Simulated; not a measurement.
# S12Mg4Os2, r2SCAN: a self-consistent calculation at fixed positions

Program: an electronic-structure code (development build), plane waves with its own PAW datasets. The cell is disordered. It was generated, and needn't be a real material.

## Input

Lengths are in Å, energies in eV and positions fractional. Keys for the starting density, mixing and convergence are left out.

```yaml
crystal:
  lattice:
    - [5.423989, 0.940459, 0.492909]
    - [1.117977, 5.816128, -0.541512]
    - [-0.730646, -0.516253, 5.703681]
  atoms:
    - { symbol: S, position: [0.438391, 0.25056, 0.889084] }
    - { symbol: S, position: [0.560323, 0.851789, 0.012864] }
    - { symbol: S, position: [0.940826, 0.189544, 0.67237] }
    - { symbol: S, position: [0.649975, 0.664744, 0.682293] }
    - { symbol: S, position: [0.261561, 0.729511, 0.990938] }
    - { symbol: S, position: [0.569888, 0.35462, 0.608181] }
    - { symbol: S, position: [0.784478, 0.927042, 0.641046] }
    - { symbol: S, position: [0.112382, 0.018107, 0.357934] }
    - { symbol: S, position: [0.504088, 0.01364, 0.407309] }
    - { symbol: S, position: [0.401128, 0.462232, 0.240713] }
    - { symbol: S, position: [0.046429, 0.705627, 0.248279] }
    - { symbol: S, position: [0.620311, 0.493284, 0.944546] }
    - { symbol: Mg, position: [0.999497, 0.520039, 0.885745] }
    - { symbol: Mg, position: [0.740222, 0.123988, 0.17528] }
    - { symbol: Mg, position: [0.770596, 0.527471, 0.306708] }
    - { symbol: Mg, position: [0.181079, 0.364622, 0.48944] }
    - { symbol: Os, position: [0.229683, 0.764255, 0.611682] }
    - { symbol: Os, position: [0.138163, 0.1311, 0.017166] }
kpoints:
  mp_grid: { grid: [4, 4, 3], shift: [0.5, 0.0, 0.0] }
magnetization:
  spin_polarized: false
scf:
  occupations: { method: cold, width: 0.1739 }
  lower_state_search: "off"
hamiltonian:
  pseudopotentials: { kind: paw }
  xc: r2scan
basis:
  ecutwfc: 500
```

## Result

- Free energy: -41318.8715 eV per cell, -2295.4929 eV per atom (its zero depends on the PAW datasets)
- Energy extrapolated to zero smearing: -41318.8708 eV per cell
- Valence electrons: 144
- k-points at the start of the run: 24
- Spin: not polarised

Electrons near each atom are the smooth valence density's integral over a sphere (radii in Å: S 1.32, Mg 1.40, Os 1.40). The spheres may overlap, only waves up to 11 Å⁻¹ are summed, and the values aren't ionic charges.

| Atom | Electrons |
|---|---|
| S 1 | 6.74 |
| S 2 | 6.90 |
| S 3 | 7.02 |
| S 4 | 7.29 |
| S 5 | 7.28 |
| S 6 | 7.18 |
| S 7 | 6.74 |
| S 8 | 7.08 |
| S 9 | 6.41 |
| S 10 | 6.76 |
| S 11 | 6.95 |
| S 12 | 7.63 |
| Mg 13 | 10.84 |
| Mg 14 | 10.60 |
| Mg 15 | 10.42 |
| Mg 16 | 10.70 |
| Os 17 | 16.08 |
| Os 18 | 16.01 |

Long-wave Fourier components of the smooth valence density, as its integral over the cell times exp(-iG·r), in electrons:

| h k l | d, Å | Re | Im |
|---|---|---|---|
| 0 0 1 | 5.654 | 2.02 | 0.14 |
| 0 1 0 | 5.479 | -5.06 | -2.77 |
| 1 0 0 | 5.191 | 9.08 | -10.1 |
| 1 1 0 | 4.636 | 5.15 | -7.09 |
| 0 1 -1 | 4.387 | 11.8 | -4.02 |
| 1 1 -1 | 3.879 | -4.90 | -9.13 |
| 1 0 1 | 3.861 | 10.4 | 3.91 |
| 1 0 -1 | 3.788 | -5.95 | 2.38 |
| 0 1 1 | 3.599 | -3.49 | -10.9 |
| 1 1 1 | 3.350 | -2.88 | -7.09 |
| 1 -1 0 | 3.256 | -3.63 | -1.15 |
| 1 -1 1 | 2.993 | 0.14 | -4.83 |
| 1 2 0 | 2.856 | 10.8 | 8.14 |
| 0 0 2 | 2.827 | 8.12 | -4.11 |

This state isn't known to be the ground state.
